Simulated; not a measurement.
# P4Mg2Si2Sb, a composed functional: a self-consistent calculation at fixed positions

Program: an electronic-structure code (development build), plane waves with its own PAW datasets. The cell is a crystal's, with a point defect. It was generated, and needn't be a real material.

## Input

Lengths are in Å, energies in eV and positions fractional. Keys for the starting density, mixing and convergence are left out.

```yaml
crystal:
  lattice:
    - [0.015593, 6.126091, -0.023607]
    - [6.102582, 0.015593, 0.090711]
    - [2.979055, 3.09167, -5.35868]
  atoms:
    - { symbol: P, position: [0.301445, 0.30907, 0.815708] }
    - { symbol: P, position: [0.585103, 0.187232, 0.235719] }
    - { symbol: P, position: [0.879503, 0.868301, 0.725179] }
    - { symbol: P, position: [0.164684, 0.599033, 0.246111] }
    - { symbol: Mg, position: [0.463191, 0.460539, 0.061562] }
    - { symbol: Mg, position: [0.322386, 0.754894, 0.439205] }
    - { symbol: Si, position: [0.97563, 0.967738, 0.014318] }
    - { symbol: Si, position: [0.713336, 0.237626, 0.509053] }
    - { symbol: Sb, position: [0.250687, 0.210677, 0.547592] }
kpoints:
  mp_grid: { grid: [4, 4, 4], shift: [0.5, 0.0, 0.5] }
magnetization:
  spin_polarized: false
scf:
  occupations: { method: fermi_dirac }
  lower_state_search: "off"
hamiltonian:
  pseudopotentials: { kind: paw }
  xc: { exchange: r2scan, correlation: pbe }
total_charge: 2
basis:
  ecutwfc: 500
```

## Result

- Free energy: -14672.5668 eV per cell, -1630.2852 eV per atom (its zero depends on the PAW datasets)
- Energy extrapolated to zero smearing: -14672.5260 eV per cell
- Valence electrons: 61
- k-points at the start of the run: 32
- Spin: not polarised

Electrons near each atom are the smooth valence density's integral over a sphere (radii in Å: P 1.39, Mg 1.40, Si 1.40, Sb 1.40). The spheres may overlap, only waves up to 11 Å⁻¹ are summed, and the values aren't ionic charges.

| Atom | Electrons |
|---|---|
| P 1 | 4.58 |
| P 2 | 4.94 |
| P 3 | 4.26 |
| P 4 | 4.50 |
| Mg 5 | 9.77 |
| Mg 6 | 8.87 |
| Si 7 | 3.04 |
| Si 8 | 2.86 |
| Sb 9 | 13.53 |

Long-wave Fourier components of the smooth valence density, as its integral over the cell times exp(-iG·r), in electrons:

| h k l | d, Å | Re | Im |
|---|---|---|---|
| 0 0 1 | 5.390 | -10.3 | -3.52 |
| 0 1 0 | 5.378 | -2.85 | -9.40 |
| 1 0 1 | 5.344 | -3.08 | 20.4 |
| 1 0 0 | 5.308 | -9.94 | -21.3 |
| 0 1 1 | 5.243 | -4.06 | 8.93 |
| 1 1 1 | 4.334 | 11.7 | -1.32 |
| 1 -1 0 | 4.311 | 12.2 | -0.73 |
| 1 -1 1 | 3.411 | 8.54 | 9.97 |
| 1 1 0 | 3.404 | 4.97 | 6.98 |
| 1 1 2 | 3.352 | 8.50 | -5.26 |
| 1 -1 -1 | 3.324 | 5.66 | -10.5 |
| 0 1 -1 | 3.137 | -12.6 | -4.25 |
| 1 0 2 | 3.110 | -6.49 | -9.31 |
| 1 0 -1 | 3.089 | -2.12 | 6.08 |

This state isn't known to be the ground state.
